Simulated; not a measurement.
# Pd12Nb4, RPBE: a self-consistent calculation at fixed positions

Program: an electronic-structure code (development build), plane waves with its own PAW datasets. The cell is a known structure type with other elements put in, at an estimated volume. It was generated, and needn't be a real material.

## Input

Lengths are in Å, energies in eV and positions fractional. Keys for the starting density, mixing and convergence are left out.

```yaml
crystal:
  lattice:
    - [5.375878, 0.0, 0.0]
    - [-2.687939, 4.655647, 0.0]
    - [0.0, 0.0, 8.783017]
  atoms:
    - { symbol: Pd, position: [0.5, 0.0, 0.0] }
    - { symbol: Pd, position: [0.5, 0.5, 0.5] }
    - { symbol: Pd, position: [0.0, 0.5, 0.0] }
    - { symbol: Pd, position: [0.5, 0.0, 0.5] }
    - { symbol: Pd, position: [0.5, 0.5, 0.0] }
    - { symbol: Pd, position: [0.0, 0.5, 0.5] }
    - { symbol: Nb, position: [0.3333, 0.6667, 0.25] }
    - { symbol: Nb, position: [0.6666, 0.3333, 0.75] }
    - { symbol: Nb, position: [0.0, 0.0, 0.0] }
    - { symbol: Nb, position: [0.0, 0.0, 0.5] }
    - { symbol: Pd, position: [0.833, 0.666, 0.25] }
    - { symbol: Pd, position: [0.167, 0.833, 0.75] }
    - { symbol: Pd, position: [0.334, 0.167, 0.25] }
    - { symbol: Pd, position: [0.167, 0.334, 0.75] }
    - { symbol: Pd, position: [0.833, 0.167, 0.25] }
    - { symbol: Pd, position: [0.666, 0.833, 0.75] }
kpoints:
  mp_grid: { grid: [4, 4, 2], shift: [0.0, 0.0, 0.0] }
magnetization:
  spin_polarized: false
scf:
  occupations: { method: fermi_dirac, width: 0.0116 }
  lower_state_search: "off"
hamiltonian:
  pseudopotentials: { kind: paw }
  xc: rpbe
basis:
  ecutwfc: 420
```

## Result

- Free energy: -102005.2302 eV per cell, -6375.3269 eV per atom (its zero depends on the PAW datasets)
- Energy extrapolated to zero smearing: -102005.2254 eV per cell
- Valence electrons: 268
- k-points at the start of the run: 14
- Spin: not polarised

Electrons near each atom are the smooth valence density's integral over a sphere (radii in Å: Pd 1.40, Nb 1.40). The spheres may overlap, only waves up to 11 Å⁻¹ are summed, and the values aren't ionic charges.

| Atom | Electrons |
|---|---|
| Pd 1 | 17.75 |
| Pd 2 | 17.75 |
| Pd 3 | 17.75 |
| Pd 4 | 17.75 |
| Pd 5 | 17.75 |
| Pd 6 | 17.75 |
| Nb 7 | 11.58 |
| Nb 8 | 11.58 |
| Nb 9 | 11.57 |
| Nb 10 | 11.57 |
| Pd 11 | 17.74 |
| Pd 12 | 17.75 |
| Pd 13 | 17.75 |
| Pd 14 | 17.74 |
| Pd 15 | 17.75 |
| Pd 16 | 17.75 |

Long-wave Fourier components of the smooth valence density, as the integral over the cell of the density times exp(-iG·r), in electrons:

| h k l | d, Å | Re | Im |
|---|---|---|---|
| 0 1 0 | 4.656 | -5.35 | 0.00 |
| 1 0 0 | 4.656 | -5.36 | 0.00 |
| 1 -1 0 | 4.656 | -5.36 | 0.00 |
| 0 0 2 | 4.391 | -0.03 | 0.00 |
| 0 1 1 | 4.114 | -9.10 | 0.00 |
| 0 1 -1 | 4.114 | 9.10 | 0.00 |
| 1 0 1 | 4.114 | 9.10 | 0.00 |
| 1 0 -1 | 4.114 | -9.10 | 0.00 |
| 1 -1 1 | 4.114 | -9.10 | 0.00 |
| 1 -1 -1 | 4.114 | 9.10 | 0.00 |
| 0 1 2 | 3.195 | -14.8 | 0.00 |
| 0 1 -2 | 3.195 | -14.8 | 0.00 |
| 1 0 2 | 3.195 | -14.8 | 0.00 |
| 1 0 -2 | 3.195 | -14.8 | 0.00 |

This state isn't known to be the ground state.
